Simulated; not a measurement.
# Br6Cs2U, PBE: a self-consistent calculation at fixed positions

Program: an electronic-structure code (development build), plane waves with its own PAW datasets. The cell matches entry 1530946 of the Crystallography Open Database, at 1.026 times its volume per atom.

## Input

Lengths are in Å, energies in eV and positions fractional. Keys for the starting density, mixing and convergence are left out.

```yaml
crystal:
  lattice:
    - [0.0, 5.58239353, 5.58239353]
    - [5.58239353, 0.0, 5.58239353]
    - [5.58239353, 5.58239353, 0.0]
  atoms:
    - { symbol: Br, position: [0.75, 0.25, 0.25] }
    - { symbol: Br, position: [0.25, 0.75, 0.25] }
    - { symbol: Br, position: [0.25, 0.75, 0.75] }
    - { symbol: Br, position: [0.75, 0.25, 0.75] }
    - { symbol: Br, position: [0.25, 0.25, 0.75] }
    - { symbol: Br, position: [0.75, 0.75, 0.25] }
    - { symbol: Cs, position: [0.25, 0.25, 0.25] }
    - { symbol: Cs, position: [0.75, 0.75, 0.75] }
    - { symbol: U, position: [0.0, 0.0, 0.0] }
kpoints:
  mp_grid: { grid: [3, 3, 3], shift: [0.0, 0.0, 0.0] }
magnetization:
  spin_polarized: true
scf:
  occupations: { method: fermi_dirac, width: 0.0416 }
hamiltonian:
  pseudopotentials: { kind: paw }
  xc: pbe
basis:
  ecutwfc: 420
```

## Result

- Free energy: -42145.8577 eV per cell, -4682.8731 eV per atom (its zero depends on the PAW datasets)
- Energy extrapolated to zero smearing: -42145.8533 eV per cell
- Valence electrons: 74
- k-points at the start of the run: 14 (the crystal's symmetry wasn't imposed)
- Spin: collinear
- Total spin moment of the cell: about 2.0 μB

Electrons near each atom are the smooth valence density's integral over a sphere (radii in Å: Br 1.40, Cs 1.40, U 1.40). The spheres may overlap, only waves up to 11 Å⁻¹ are summed, and the values aren't ionic charges. The spin moments are the program's own, from other spheres that don't overlap.

| Atom | Electrons | Spin moment, μB |
|---|---|---|
| Br 1 | 6.10 | -0.02 |
| Br 2 | 6.10 | -0.02 |
| Br 3 | 6.10 | -0.02 |
| Br 4 | 6.10 | -0.02 |
| Br 5 | 6.10 | -0.02 |
| Br 6 | 6.10 | -0.02 |
| Cs 7 | 6.67 | 0.00 |
| Cs 8 | 6.67 | 0.00 |
| U 9 | 10.85 | 1.94 |

Long-wave Fourier components of the smooth valence density, as the integral over the cell of the density times exp(-iG·r), in electrons:

| h k l | d, Å | Re | Im |
|---|---|---|---|
| 0 0 1 | 6.446 | 11.0 | 0.00 |
| 0 1 0 | 6.446 | 11.0 | 0.00 |
| 1 0 0 | 6.446 | 11.0 | 0.00 |
| 1 1 1 | 6.446 | 11.0 | 0.00 |
| 0 1 1 | 5.582 | 8.74 | 0.00 |
| 1 0 1 | 5.582 | 8.74 | 0.00 |
| 1 1 0 | 5.582 | 8.74 | 0.00 |
| 0 1 -1 | 3.947 | 8.44 | 0.00 |
| 1 0 -1 | 3.947 | 8.42 | 0.00 |
| 1 1 2 | 3.947 | 8.42 | 0.00 |
| 1 -1 0 | 3.947 | 8.44 | 0.00 |
| 1 2 1 | 3.947 | 8.44 | 0.00 |
| 2 1 1 | 3.947 | 8.42 | 0.00 |
| 0 1 2 | 3.366 | 6.44 | 0.00 |

This state isn't known to be the ground state. An open f shell has many self-consistent states, and a run often ends in a higher one.
